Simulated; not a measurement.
# CsHgSe3, PBE: a self-consistent calculation at fixed positions

Program: an electronic-structure code (development build), plane waves with its own PAW datasets. The cell is a known structure type with other elements put in, then strained and with its atoms displaced. It was generated, and needn't be a real material.

## Input

Lengths are in Å, energies in eV and positions fractional. Keys for the starting density, mixing and convergence are left out.

```yaml
crystal:
  lattice:
    - [5.061893, -0.020582, 0.020591]
    - [-0.020582, 5.194084, -0.003061]
    - [0.020591, -0.003061, 5.213056]
  atoms:
    - { symbol: Cs, position: [0.012277, 0.017781, 0.019568] }
    - { symbol: Hg, position: [0.49159, 0.501139, 0.500818] }
    - { symbol: Se, position: [0.988424, 0.504527, 0.501176] }
    - { symbol: Se, position: [0.514072, 0.997669, 0.499129] }
    - { symbol: Se, position: [0.490042, 0.506154, 0.001499] }
kpoints:
  mp_grid: { grid: [4, 4, 4], shift: [0.5, 0.0, 0.0] }
magnetization:
  spin_polarized: false
scf:
  occupations: { method: fermi_dirac }
  lower_state_search: "off"
hamiltonian:
  pseudopotentials: { kind: paw }
  xc: pbe
basis:
  ecutwfc: 420
```

## Result

- Free energy: -35891.2722 eV per cell, -7178.2544 eV per atom (its zero depends on the PAW datasets)
- Energy extrapolated to zero smearing: -35891.2004 eV per cell
- Valence electrons: 77
- k-points at the start of the run: 32
- Spin: not polarised

Electrons near each atom are the smooth valence density's integral over a sphere (radii in Å: Cs 1.40, Hg 1.40, Se 1.40). The spheres may overlap, only waves up to 11 Å⁻¹ are summed, and the values aren't ionic charges.

| Atom | Electrons |
|---|---|
| Cs 1 | 6.71 |
| Hg 2 | 18.84 |
| Se 3 | 14.94 |
| Se 4 | 14.89 |
| Se 5 | 14.89 |

Long-wave Fourier components of the smooth valence density, as its integral over the cell times exp(-iG·r), in electrons:

| h k l | d, Å | Re | Im |
|---|---|---|---|
| 0 0 1 | 5.213 | -24.5 | -0.76 |
| 0 1 0 | 5.194 | -24.5 | 0.58 |
| 1 0 0 | 5.062 | -24.3 | 0.03 |
| 0 1 -1 | 3.681 | 6.29 | 0.01 |
| 0 1 1 | 3.677 | 6.17 | -1.24 |
| 1 0 1 | 3.646 | 6.10 | -2.59 |
| 1 -1 0 | 3.640 | 6.22 | 2.25 |
| 1 0 -1 | 3.617 | 6.12 | -1.96 |
| 1 1 0 | 3.611 | 6.07 | 0.53 |
| 1 -1 1 | 2.993 | 22.9 | 0.01 |
| 1 -1 -1 | 2.975 | 22.7 | 0.84 |
| 1 1 1 | 2.975 | 22.8 | -1.58 |
| 1 1 -1 | 2.961 | 22.8 | -0.76 |
| 0 0 2 | 2.607 | 42.4 | -0.84 |

This state isn't known to be the ground state.
